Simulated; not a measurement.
# BaMn2O3, r2SCAN +U: a self-consistent calculation at fixed positions

Program: an electronic-structure code (development build), plane waves with its own PAW datasets. The cell matches entry 2002227 of the Crystallography Open Database, at 0.988 times its volume per atom.

## Input

Lengths are in Å, energies in eV and positions fractional. Keys for the starting density, mixing and convergence are left out.

```yaml
crystal:
  lattice:
    - [-5.46164943, 2.18376336, 1.76892302]
    - [5.46164943, -2.18376336, 1.76892302]
    - [5.46164943, 2.18376336, -1.76892302]
  atoms:
    - { symbol: Ba, position: [0.5, 0.5, 0.0] }
    - { symbol: Mn, position: [0.5, 0.1883, 0.6883], spin: 4.5 }
    - { symbol: Mn, position: [0.5, 0.8117, 0.3117], spin: -4.5 }
    - { symbol: O, position: [0.0, 0.203, 0.203] }
    - { symbol: O, position: [0.0, 0.797, 0.797] }
    - { symbol: O, position: [0.5, 0.0, 0.5] }
kpoints:
  mp_grid: { grid: [7, 5, 5], shift: [0.0, 0.5, 0.5] }
magnetization:
  spin_polarized: true
scf:
  occupations: { method: fermi_dirac }
hamiltonian:
  pseudopotentials: { kind: paw }
  xc: r2scan
  hubbard:
    projectors: all-electron-ortho-atomic
    sites:
      - { species: Mn, l: d, u_eff: 1.34 }
      - { species: O, l: p, u_eff: 3.54 }
basis:
  ecutwfc: 500
```

## Result

- Free energy: -15480.2771 eV per cell, -2580.0462 eV per atom (its zero depends on the PAW datasets)
- Energy extrapolated to zero smearing: -15480.2771 eV per cell
- Valence electrons: 58
- k-points at the start of the run: 88
- Spin: collinear
- Total spin moment of the cell: about 0.0 μB

Electrons near each atom are the smooth valence density's integral over a sphere (radii in Å: Ba 1.40, Mn 1.40, O 0.95). The spheres may overlap, only waves up to 11 Å⁻¹ are summed, and the values aren't ionic charges. The spin moments are the program's own, from other spheres that don't overlap.

| Atom | Electrons | Spin moment, μB |
|---|---|---|
| Ba 1 | 7.40 | 0.00 |
| Mn 2 | 14.25 | 4.08 |
| Mn 3 | 14.25 | -4.08 |
| O 4 | 5.77 | -0.02 |
| O 5 | 5.77 | 0.02 |
| O 6 | 5.75 | 0.00 |

Long-wave Fourier components of the smooth valence density, as its integral over the cell times exp(-iG·r), in electrons:

| h k l | d, Å | Re | Im |
|---|---|---|---|
| 1 -1 -1 | 5.462 | -15.4 | 0.00 |
| 0 0 1 | 4.055 | -5.92 | 0.00 |
| 1 -1 0 | 4.055 | -5.92 | 0.00 |
| 0 1 0 | 3.366 | 12.0 | 0.00 |
| 1 0 -1 | 3.366 | 12.0 | 0.00 |
| 1 -1 -2 | 2.797 | 9.90 | 0.00 |
| 2 -2 -1 | 2.797 | 9.90 | 0.00 |
| 0 1 -1 | 2.749 | -18.1 | 0.00 |
| 1 0 0 | 2.749 | -18.1 | 0.00 |
| 2 -2 -2 | 2.731 | 10.9 | 0.00 |
| 1 -2 -1 | 2.537 | -21.7 | 0.00 |
| 2 -1 -2 | 2.537 | -21.7 | 0.00 |
| 0 1 1 | 2.456 | 0.35 | 0.00 |
| 1 0 -2 | 2.456 | 0.35 | 0.00 |

This state isn't known to be the ground state.
